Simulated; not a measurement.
# CdPr, r2SCAN0: a self-consistent calculation at fixed positions

Program: an electronic-structure code (development build), plane waves with its own PAW datasets. The cell is a known structure type with other elements put in, at an estimated volume. It was generated, and needn't be a real material.

## Input

Lengths are in Å, energies in eV and positions fractional. Keys for the starting density, mixing and convergence are left out.

```yaml
crystal:
  lattice:
    - [3.819322, 0.0, 0.0]
    - [0.0, 3.819322, 0.0]
    - [0.0, 0.0, 3.819322]
  atoms:
    - { symbol: Cd, position: [0.0, 0.0, 0.0] }
    - { symbol: Pr, position: [0.5, 0.5, 0.5] }
kpoints:
  mp_grid: { grid: [3, 3, 3], shift: [0, 0, 0] }
magnetization:
  spin_polarized: false
scf:
  occupations: { method: fermi_dirac }
hamiltonian:
  pseudopotentials: { kind: paw }
  xc: r2scan0
basis:
  ecutwfc: 500
```

## Result

The hybrid ran on the mesh above. Its free energy and density were then corrected to a 5×5×5 mesh, by adding the change that an r2SCAN run showed between the two meshes.

- Free energy: -15214.0892 eV per cell, -7607.0446 eV per atom (its zero depends on the PAW datasets)
- Valence electrons: 33
- Spin: not polarised

Electrons near each atom are the smooth valence density's integral over a sphere (radii in Å: Cd 1.40, Pr 1.40). The spheres may overlap, only waves up to 11 Å⁻¹ are summed, and the values aren't ionic charges.

| Atom | Electrons |
|---|---|
| Cd 1 | 18.84 |
| Pr 2 | 10.32 |

Long-wave Fourier components of the smooth valence density, as the integral over the cell of the density times exp(-iG·r), in electrons:

| h k l | d, Å | Re | Im |
|---|---|---|---|
| 0 0 1 | 3.819 | 8.16 | 0.00 |
| 0 1 0 | 3.819 | 8.16 | 0.00 |
| 1 0 0 | 3.819 | 8.16 | 0.00 |
| 0 1 1 | 2.701 | 17.1 | 0.00 |
| 0 1 -1 | 2.701 | 17.1 | 0.00 |
| 1 0 1 | 2.701 | 17.1 | 0.00 |
| 1 0 -1 | 2.701 | 17.1 | 0.00 |
| 1 1 0 | 2.701 | 17.1 | 0.00 |
| 1 -1 0 | 2.701 | 17.1 | 0.00 |
| 1 1 1 | 2.205 | 7.05 | 0.00 |
| 1 1 -1 | 2.205 | 7.00 | 0.00 |
| 1 -1 1 | 2.205 | 7.05 | 0.00 |
| 1 -1 -1 | 2.205 | 7.02 | 0.00 |
| 0 0 2 | 1.910 | 10.8 | 0.00 |

A later search on this cell and these settings reached a state 71 meV per atom lower, so the state above isn't the ground state. Spin polarisation was switched off, and a magnetic state may lie much lower.
